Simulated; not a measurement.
# Rh3LaB, HSE06: a self-consistent calculation at fixed positions

Program: an electronic-structure code (development build), plane waves with its own PAW datasets. The cell is strained, with displaced atoms. It was generated, and needn't be a real material.

## Input

Lengths are in Å, energies in eV and positions fractional. Keys for the starting density, mixing and convergence are left out.

```yaml
crystal:
  lattice:
    - [4.227874, 0.077902, -0.181243]
    - [0.077902, 4.263984, -0.020649]
    - [-0.181243, -0.020649, 4.365163]
  atoms:
    - { symbol: Rh, position: [0.008981, 0.473758, 0.49259], spin: 1.0 }
    - { symbol: Rh, position: [0.476678, 0.956965, 0.490755], spin: 1.0 }
    - { symbol: Rh, position: [0.483373, 0.516147, 0.99448], spin: 1.0 }
    - { symbol: La, position: [0.98747, 0.007537, 0.002483], spin: 0.0 }
    - { symbol: B, position: [0.530371, 0.471996, 0.499362], spin: 0.0 }
kpoints:
  mp_grid: { grid: [3, 3, 3], shift: [0, 0, 0] }
magnetization:
  spin_polarized: true
scf:
  occupations: { method: fermi_dirac }
hamiltonian:
  pseudopotentials: { kind: paw }
  xc: hse06
basis:
  ecutwfc: 420
```

## Result

The hybrid ran on the mesh above. Its free energy and density were then corrected to a 4×4×4 mesh, by adding the change that a PBE run showed between the two meshes.

- Free energy: -25628.7032 eV per cell, -5125.7406 eV per atom (its zero depends on the PAW datasets)
- Valence electrons: 65
- k-points at the start of the run: 14
- Spin: collinear
- Total spin moment of the cell: about 0.2 μB

Electrons near each atom are the smooth valence density's integral over a sphere (radii in Å: Rh 1.40, La 1.40, B 1.15). The spheres may overlap, only waves up to 11 Å⁻¹ are summed, and the values aren't ionic charges. The spin moments are the program's own, from other spheres that don't overlap.

| Atom | Electrons | Spin moment, μB |
|---|---|---|
| Rh 1 | 16.50 | 0.07 |
| Rh 2 | 16.48 | 0.07 |
| Rh 3 | 16.42 | 0.15 |
| La 4 | 8.30 | -0.02 |
| B 5 | 3.18 | -0.02 |

Long-wave Fourier components of the smooth valence density, as its integral over the cell times exp(-iG·r), in electrons:

| h k l | d, Å | Re | Im |
|---|---|---|---|
| 0 0 1 | 4.353 | -9.00 | -1.06 |
| 0 1 0 | 4.262 | -9.23 | 2.10 |
| 1 0 0 | 4.215 | -8.78 | -3.21 |
| 1 0 -1 | 3.164 | -5.46 | 1.47 |
| 0 1 -1 | 3.056 | -5.24 | 0.57 |
| 1 1 0 | 3.052 | -4.47 | -5.51 |
| 0 1 1 | 3.034 | -5.15 | -0.53 |
| 1 -1 0 | 2.944 | -5.48 | 5.81 |
| 1 0 1 | 2.908 | -5.66 | 0.74 |
| 1 1 -1 | 2.581 | 29.2 | 3.74 |
| 1 -1 -1 | 2.502 | 28.2 | -1.77 |
| 1 1 1 | 2.425 | 26.6 | 5.72 |
| 1 -1 1 | 2.380 | 26.6 | 0.53 |
| 0 0 2 | 2.177 | 25.0 | 2.05 |

This state isn't known to be the ground state.
